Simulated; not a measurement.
# Si3Se8P2, r2SCAN: a self-consistent calculation at fixed positions

Program: an electronic-structure code (development build), plane waves with its own PAW datasets. The cell is a known structure type with other elements put in, at an estimated volume. It was generated, and needn't be a real material.

## Input

Lengths are in Å, energies in eV and positions fractional. Keys for the starting density, mixing and convergence are left out.

```yaml
crystal:
  lattice:
    - [7.255886, 0.0, 0.0]
    - [-3.627943, 6.283782, 0.0]
    - [0.0, 0.0, 7.683639]
  atoms:
    - { symbol: Si, position: [0.5, 0.0, 0.0] }
    - { symbol: Si, position: [0.0, 0.5, 0.0] }
    - { symbol: Si, position: [0.5, 0.5, 0.0] }
    - { symbol: Se, position: [0.174, 0.826, 0.177] }
    - { symbol: Se, position: [0.174, 0.348, 0.177] }
    - { symbol: Se, position: [0.652, 0.826, 0.177] }
    - { symbol: Se, position: [0.826, 0.174, 0.823] }
    - { symbol: Se, position: [0.348, 0.174, 0.823] }
    - { symbol: Se, position: [0.826, 0.652, 0.823] }
    - { symbol: P, position: [0.3333, 0.6667, 0.3] }
    - { symbol: P, position: [0.6667, 0.3333, 0.7] }
    - { symbol: Se, position: [0.3333, 0.6667, 0.58] }
    - { symbol: Se, position: [0.6667, 0.3333, 0.42] }
kpoints:
  mp_grid: { grid: [3, 3, 3], shift: [0.0, 0.0, 0.5] }
magnetization:
  spin_polarized: false
scf:
  occupations: { method: fermi_dirac }
  lower_state_search: "off"
hamiltonian:
  pseudopotentials: { kind: paw }
  xc: r2scan
basis:
  ecutwfc: 500
```

## Result

- Free energy: -47257.1408 eV per cell, -3635.1647 eV per atom (its zero depends on the PAW datasets)
- Energy extrapolated to zero smearing: -47257.0152 eV per cell
- Valence electrons: 150
- k-points at the start of the run: 10
- Spin: not polarised

Electrons near each atom are the smooth valence density's integral over a sphere (radii in Å: Si 1.40, Se 1.40, P 1.39). The spheres may overlap, only waves up to 11 Å⁻¹ are summed, and the values aren't ionic charges.

| Atom | Electrons |
|---|---|
| Si 1 | 3.27 |
| Si 2 | 3.27 |
| Si 3 | 3.27 |
| Se 4 | 15.20 |
| Se 5 | 15.19 |
| Se 6 | 15.19 |
| Se 7 | 15.20 |
| Se 8 | 15.19 |
| Se 9 | 15.19 |
| P 10 | 5.17 |
| P 11 | 5.17 |
| Se 12 | 15.04 |
| Se 13 | 15.04 |

Long-wave Fourier components of the smooth valence density, as its integral over the cell times exp(-iG·r), in electrons:

| h k l | d, Å | Re | Im |
|---|---|---|---|
| 0 0 1 | 7.684 | 20.2 | 0.00 |
| 0 1 0 | 6.284 | -11.4 | 0.00 |
| 1 0 0 | 6.284 | -11.4 | 0.00 |
| 1 -1 0 | 6.284 | -11.5 | 0.00 |
| 0 1 1 | 4.864 | 31.8 | 0.00 |
| 0 1 -1 | 4.864 | -2.57 | 0.00 |
| 1 0 1 | 4.864 | -2.57 | 0.00 |
| 1 0 -1 | 4.864 | 31.8 | 0.00 |
| 1 -1 1 | 4.864 | 31.8 | 0.00 |
| 1 -1 -1 | 4.864 | -2.56 | 0.00 |
| 0 0 2 | 3.842 | -30.4 | 0.00 |
| 1 1 0 | 3.628 | 3.48 | 0.00 |
| 1 -2 0 | 3.628 | 3.48 | 0.00 |
| 2 -1 0 | 3.628 | 3.48 | 0.00 |

This state isn't known to be the ground state.
